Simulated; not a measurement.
# Li2AgGa, PBE: a self-consistent calculation at fixed positions

Program: an electronic-structure code (development build), plane waves with its own PAW datasets. The cell is a known structure type with other elements put in, at an estimated volume. It was generated, and needn't be a real material.

## Input

Lengths are in Å, energies in eV and positions fractional. Keys for the starting density, mixing and convergence are left out.

```yaml
crystal:
  lattice:
    - [0.0, 3.121035, 3.121035]
    - [3.121035, 0.0, 3.121035]
    - [3.121035, 3.121035, 0.0]
  atoms:
    - { symbol: Li, position: [0.25, 0.25, 0.25] }
    - { symbol: Li, position: [0.5, 0.5, 0.5] }
    - { symbol: Ag, position: [0.75, 0.75, 0.75] }
    - { symbol: Ga, position: [0.0, 0.0, 0.0] }
kpoints:
  mp_grid: { grid: [5, 5, 5], shift: [0.0, 0.0, 0.0] }
magnetization:
  spin_polarized: false
scf:
  occupations: { method: fermi_dirac }
  lower_state_search: "off"
hamiltonian:
  pseudopotentials: { kind: paw }
  xc: pbe
basis:
  ecutwfc: 420
```

## Result

- Free energy: -11784.1571 eV per cell, -2946.0393 eV per atom (its zero depends on the PAW datasets)
- Energy extrapolated to zero smearing: -11784.1284 eV per cell
- Valence electrons: 38
- k-points at the start of the run: 10
- Spin: not polarised

Electrons near each atom are the smooth valence density's integral over a sphere (radii in Å: Li 1.40, Ag 1.40, Ga 1.40). The spheres may overlap, only waves up to 11 Å⁻¹ are summed, and the values aren't ionic charges.

| Atom | Electrons |
|---|---|
| Li 1 | 2.75 |
| Li 2 | 2.85 |
| Ag 3 | 18.10 |
| Ga 4 | 12.00 |

Long-wave Fourier components of the smooth valence density, as its integral over the cell times exp(-iG·r), in electrons:

| h k l | d, Å | Re | Im |
|---|---|---|---|
| 0 1 0 | 3.604 | 7.88 | 12.1 |
| 1 0 0 | 3.604 | 7.88 | 12.1 |
| 1 1 1 | 3.604 | 7.88 | -12.1 |
| 0 0 1 | 3.604 | 7.88 | 12.1 |
| 0 1 1 | 3.121 | -3.69 | 0.00 |
| 1 0 1 | 3.121 | -3.69 | 0.00 |
| 1 1 0 | 3.121 | -3.69 | 0.00 |
| 1 1 2 | 2.207 | 20.0 | 0.00 |
| 1 2 1 | 2.207 | 20.0 | 0.00 |
| 1 -1 0 | 2.207 | 20.0 | 0.00 |
| 2 1 1 | 2.207 | 20.0 | 0.00 |
| 0 1 -1 | 2.207 | 20.0 | 0.00 |
| 1 0 -1 | 2.207 | 20.0 | 0.00 |
| 1 2 2 | 1.882 | 5.14 | 6.17 |

This state isn't known to be the ground state.
